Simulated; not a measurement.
# Au3Sn3Mg3, r2SCAN: a self-consistent calculation at fixed positions

Program: an electronic-structure code (development build), plane waves with its own PAW datasets. The cell is a known structure type with other elements put in, at an estimated volume. It was generated, and needn't be a real material.

## Input

Lengths are in Å, energies in eV and positions fractional. Keys for the starting density, mixing and convergence are left out.

```yaml
crystal:
  lattice:
    - [7.706476, 0.0, 0.0]
    - [-3.853238, 6.674006, 0.0]
    - [0.0, 0.0, 3.528692]
  atoms:
    - { symbol: Au, position: [0.0, 0.0, 0.0] }
    - { symbol: Au, position: [0.3333, 0.6667, 0.5] }
    - { symbol: Au, position: [0.6667, 0.3333, 0.5] }
    - { symbol: Sn, position: [0.2816, 0.0, 0.5] }
    - { symbol: Sn, position: [0.7184, 0.7184, 0.5] }
    - { symbol: Sn, position: [0.0, 0.2816, 0.5] }
    - { symbol: Mg, position: [0.6152, 0.0, 0.0] }
    - { symbol: Mg, position: [0.3848, 0.3848, 0.0] }
    - { symbol: Mg, position: [0.0, 0.6152, 0.0] }
kpoints:
  mp_grid: { grid: [3, 3, 5], shift: [0.0, 0.0, 0.0] }
magnetization:
  spin_polarized: false
scf:
  occupations: { method: fermi_dirac }
  lower_state_search: "off"
hamiltonian:
  pseudopotentials: { kind: paw }
  xc: r2scan
basis:
  ecutwfc: 500
```

## Result

- Free energy: -63388.4456 eV per cell, -7043.1606 eV per atom (its zero depends on the PAW datasets)
- Energy extrapolated to zero smearing: -63388.4158 eV per cell
- Valence electrons: 129
- k-points at the start of the run: 12
- Spin: not polarised

Electrons near each atom are the smooth valence density's integral over a sphere (radii in Å: Au 1.40, Sn 1.40, Mg 1.40). The spheres may overlap, only waves up to 11 Å⁻¹ are summed, and the values aren't ionic charges.

| Atom | Electrons |
|---|---|
| Au 1 | 18.06 |
| Au 2 | 17.93 |
| Au 3 | 17.93 |
| Sn 4 | 12.34 |
| Sn 5 | 12.34 |
| Sn 6 | 12.34 |
| Mg 7 | 8.85 |
| Mg 8 | 8.85 |
| Mg 9 | 8.85 |

Long-wave Fourier components of the smooth valence density, as its integral over the cell times exp(-iG·r), in electrons:

| h k l | d, Å | Re | Im |
|---|---|---|---|
| 1 0 0 | 6.674 | 2.89 | 0.00 |
| 0 1 0 | 6.674 | 2.89 | 0.00 |
| 1 -1 0 | 6.674 | 2.87 | 0.00 |
| 1 1 0 | 3.853 | 18.6 | -4.89 |
| 2 -1 0 | 3.853 | 18.6 | 4.89 |
| 1 -2 0 | 3.853 | 18.6 | -4.89 |
| 0 0 1 | 3.529 | -18.4 | 0.00 |
| 2 0 0 | 3.337 | 1.60 | 0.00 |
| 0 2 0 | 3.337 | 1.60 | 0.00 |
| 2 -2 0 | 3.337 | 1.62 | 0.00 |
| 0 1 1 | 3.119 | 15.6 | 0.00 |
| 0 1 -1 | 3.119 | 15.6 | 0.00 |
| 1 0 1 | 3.119 | 15.6 | 0.00 |
| 1 0 -1 | 3.119 | 15.6 | 0.00 |

This state isn't known to be the ground state.
